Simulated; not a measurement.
# Tl4Ho2, PBE +U: a self-consistent calculation at fixed positions

Program: an electronic-structure code (development build), plane waves with its own PAW datasets. The cell is a known structure type with other elements put in, at an estimated volume. It was generated, and needn't be a real material.

## Input

Lengths are in Å, energies in eV and positions fractional. Keys for the starting density, mixing and convergence are left out.

```yaml
crystal:
  lattice:
    - [0.0, 8.54320631, 0.0]
    - [-2.46621165, 4.27160315, 3.55734167]
    - [2.46621165, 4.27160315, 3.55734167]
  atoms:
    - { symbol: Tl, position: [0.08335, 0.25005, 0.24995] }
    - { symbol: Tl, position: [0.58335, 0.75005, 0.74995] }
    - { symbol: Tl, position: [0.41665, 0.25005, 0.24995] }
    - { symbol: Tl, position: [0.91665, 0.75005, 0.74995] }
    - { symbol: Ho, position: [0.0, 0.0, 0.0] }
    - { symbol: Ho, position: [0.5, 0.5, 0.5] }
kpoints:
  mp_grid: { grid: [4, 5, 5], shift: [0.5, 0.0, 0.0] }
magnetization:
  spin_polarized: true
scf:
  occupations: { method: fermi_dirac }
hamiltonian:
  pseudopotentials: { kind: paw }
  xc: pbe
  hubbard:
    projectors: all-electron-ortho-atomic
    sites: [{ species: Ho, l: f, u: 2.96, j: 0.77 }]
basis:
  ecutwfc: 420
```

## Result

- Free energy: -68417.1907 eV per cell, -11402.8651 eV per atom (its zero depends on the PAW datasets)
- Energy extrapolated to zero smearing: -68417.0962 eV per cell
- Valence electrons: 94
- k-points at the start of the run: 50 (the crystal's symmetry wasn't imposed)
- Spin: collinear
- Total spin moment of the cell: about 6.7 μB

Electrons near each atom are the smooth valence density's integral over a sphere (radii in Å: Tl 1.40, Ho 1.40). The spheres may overlap, only waves up to 11 Å⁻¹ are summed, and the values aren't ionic charges. The spin moments are the program's own, from other spheres that don't overlap.

| Atom | Electrons | Spin moment, μB |
|---|---|---|
| Tl 1 | 11.47 | 0.00 |
| Tl 2 | 11.47 | 0.00 |
| Tl 3 | 11.47 | 0.00 |
| Tl 4 | 11.47 | 0.00 |
| Ho 5 | 18.95 | 3.30 |
| Ho 6 | 18.95 | 3.30 |

Long-wave Fourier components of the smooth valence density, as its integral over the cell times exp(-iG·r), in electrons:

| h k l | d, Å | Re | Im |
|---|---|---|---|
| 1 0 1 | 4.272 | 14.2 | -0.01 |
| 1 1 0 | 4.272 | 14.2 | 0.01 |
| 2 1 1 | 4.272 | 14.2 | 0.00 |
| 0 1 1 | 3.557 | -2.44 | 0.00 |
| 1 0 -1 | 2.734 | 37.7 | 0.00 |
| 1 -1 0 | 2.734 | 37.7 | 0.00 |
| 1 2 1 | 2.734 | 37.7 | 0.00 |
| 1 1 2 | 2.734 | 37.7 | 0.00 |
| 2 0 0 | 2.734 | 37.7 | 0.00 |
| 2 2 2 | 2.734 | 37.7 | 0.00 |
| 0 1 -1 | 2.466 | 44.9 | -0.01 |
| 3 1 2 | 2.466 | 44.9 | 0.01 |
| 3 2 1 | 2.466 | 44.9 | -0.01 |
| 2 0 2 | 2.136 | 12.0 | -0.01 |

This state isn't known to be the ground state. An open f shell has many self-consistent states, and a run often ends in a higher one.
